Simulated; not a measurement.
# Sr2N4H8, PBE: a self-consistent calculation at fixed positions

Program: an electronic-structure code (development build), plane waves with its own PAW datasets. The cell is strained, with displaced atoms. It was generated, and needn't be a real material.

## Input

Lengths are in Å, energies in eV and positions fractional. Keys for the starting density, mixing and convergence are left out.

```yaml
crystal:
  lattice:
    - [-0.0464, 5.315932, -0.021123]
    - [5.416913, -0.0464, 0.000848]
    - [2.684408, 2.655905, -5.26048]
  atoms:
    - { symbol: Sr, position: [0.999329, 0.005241, 0.99894] }
    - { symbol: Sr, position: [0.758246, 0.260845, 0.492306] }
    - { symbol: "N", position: [0.232046, 0.23772, 0.520399] }
    - { symbol: "N", position: [0.992129, 0.490078, 0.015203] }
    - { symbol: "N", position: [0.514193, 0.017567, 0.984132] }
    - { symbol: "N", position: [0.762409, 0.765186, 0.479696] }
    - { symbol: H, position: [0.860281, 0.696029, 0.601702] }
    - { symbol: H, position: [0.452432, 0.781906, 0.103424] }
    - { symbol: H, position: [0.538478, 0.699797, 0.605907] }
    - { symbol: H, position: [0.454447, 0.111087, 0.094115] }
    - { symbol: H, position: [0.886451, 0.551124, 0.900785] }
    - { symbol: H, position: [0.308516, 0.145226, 0.391205] }
    - { symbol: H, position: [0.205678, 0.548645, 0.899185] }
    - { symbol: H, position: [0.302263, 0.454212, 0.392034] }
kpoints:
  mp_grid: { grid: [4, 4, 4], shift: [0.0, 0.5, 0.0] }
magnetization:
  spin_polarized: false
scf:
  occupations: { method: fermi_dirac }
  lower_state_search: "off"
hamiltonian:
  pseudopotentials: { kind: paw }
  xc: pbe
basis:
  ecutwfc: 420
```

## Result

- Free energy: -8758.6883 eV per cell, -625.6206 eV per atom (its zero depends on the PAW datasets)
- Energy extrapolated to zero smearing: -8758.6883 eV per cell
- Valence electrons: 48
- k-points at the start of the run: 32
- Spin: not polarised

Electrons near each atom are the smooth valence density's integral over a sphere (radii in Å: Sr 1.40, N 1.02, H 0.66). The spheres may overlap, only waves up to 11 Å⁻¹ are summed, and the values aren't ionic charges.

| Atom | Electrons |
|---|---|
| Sr 1 | 8.12 |
| Sr 2 | 8.12 |
| N 3 | 5.15 |
| N 4 | 5.22 |
| N 5 | 5.18 |
| N 6 | 5.15 |
| H 7 | 0.89 |
| H 8 | 0.78 |
| H 9 | 0.87 |
| H 10 | 1.02 |
| H 11 | 0.90 |
| H 12 | 0.86 |
| H 13 | 0.96 |
| H 14 | 0.90 |

Long-wave Fourier components of the smooth valence density, as its integral over the cell times exp(-iG·r), in electrons:

| h k l | d, Å | Re | Im |
|---|---|---|---|
| 0 0 1 | 5.250 | 0.11 | -0.31 |
| 0 1 0 | 4.814 | 5.98 | -6.79 |
| 0 1 1 | 4.813 | 6.21 | 5.71 |
| 1 0 1 | 4.758 | 5.96 | -5.87 |
| 1 0 0 | 4.727 | 6.89 | 6.41 |
| 1 -1 0 | 3.827 | 0.00 | 0.29 |
| 1 1 1 | 3.761 | 0.05 | 0.69 |
| 1 -1 1 | 3.101 | -6.80 | 0.26 |
| 1 -1 -1 | 3.084 | -6.83 | -0.15 |
| 1 1 2 | 3.066 | -6.89 | 0.00 |
| 1 1 0 | 3.050 | -6.71 | -0.41 |
| 0 1 -1 | 2.940 | 4.69 | 4.14 |
| 0 1 2 | 2.939 | 4.73 | -4.97 |
| 1 0 2 | 2.934 | 4.41 | 4.87 |

This state isn't known to be the ground state.
